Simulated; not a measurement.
# KLaO2, r2SCAN: a self-consistent calculation at fixed positions

Program: an electronic-structure code (development build), plane waves with its own PAW datasets. The cell is strained, with displaced atoms. It was generated, and needn't be a real material.

## Input

Lengths are in Å, energies in eV and positions fractional. Keys for the starting density, mixing and convergence are left out.

```yaml
crystal:
  lattice:
    - [3.693943, -0.004342, -0.000509]
    - [-1.850732, 3.204671, 0.001159]
    - [-1.849083, 1.071432, 6.234462]
  atoms:
    - { symbol: K, position: [0.998142, 0.012549, 0.990211] }
    - { symbol: La, position: [0.516933, 0.503423, 0.50614] }
    - { symbol: O, position: [0.216136, 0.742311, 0.720272] }
    - { symbol: O, position: [0.730074, 0.222718, 0.264898] }
kpoints:
  mp_grid: { grid: [6, 6, 3], shift: [0.0, 0.0, 0.0] }
magnetization:
  spin_polarized: false
scf:
  occupations: { method: fermi_dirac }
  lower_state_search: "off"
hamiltonian:
  pseudopotentials: { kind: paw }
  xc: r2scan
basis:
  ecutwfc: 500
```

## Result

- Free energy: -8950.0726 eV per cell, -2237.5182 eV per atom (its zero depends on the PAW datasets)
- Energy extrapolated to zero smearing: -8950.0726 eV per cell
- Valence electrons: 32
- k-points at the start of the run: 56
- Spin: not polarised

Electrons near each atom are the smooth valence density's integral over a sphere (radii in Å: K 1.40, La 1.40, O 0.95). The spheres may overlap, only waves up to 11 Å⁻¹ are summed, and the values aren't ionic charges.

| Atom | Electrons |
|---|---|
| K 1 | 7.92 |
| La 2 | 8.18 |
| O 3 | 5.65 |
| O 4 | 5.60 |

Long-wave Fourier components of the smooth valence density, as the integral over the cell of the density times exp(-iG·r), in electrons:

| h k l | d, Å | Re | Im |
|---|---|---|---|
| 0 0 1 | 6.234 | -2.30 | 0.67 |
| 1 -1 -1 | 3.158 | 1.29 | 0.37 |
| 0 1 0 | 3.156 | 1.53 | -0.25 |
| 1 0 0 | 3.151 | 1.40 | 0.59 |
| 0 0 2 | 3.117 | 0.47 | -0.54 |
| 0 1 1 | 3.030 | 0.06 | -1.78 |
| 1 -1 0 | 3.030 | -0.04 | -0.43 |
| 1 0 -1 | 3.025 | 0.02 | -1.67 |
| 1 -1 -2 | 2.643 | 15.9 | -0.44 |
| 0 1 -1 | 2.641 | 15.8 | -0.03 |
| 1 0 1 | 2.639 | 15.7 | 1.64 |
| 0 1 2 | 2.433 | 3.06 | 0.79 |
| 1 -1 1 | 2.432 | 3.24 | 1.14 |
| 1 0 -2 | 2.430 | 3.18 | -0.22 |

This state isn't known to be the ground state.
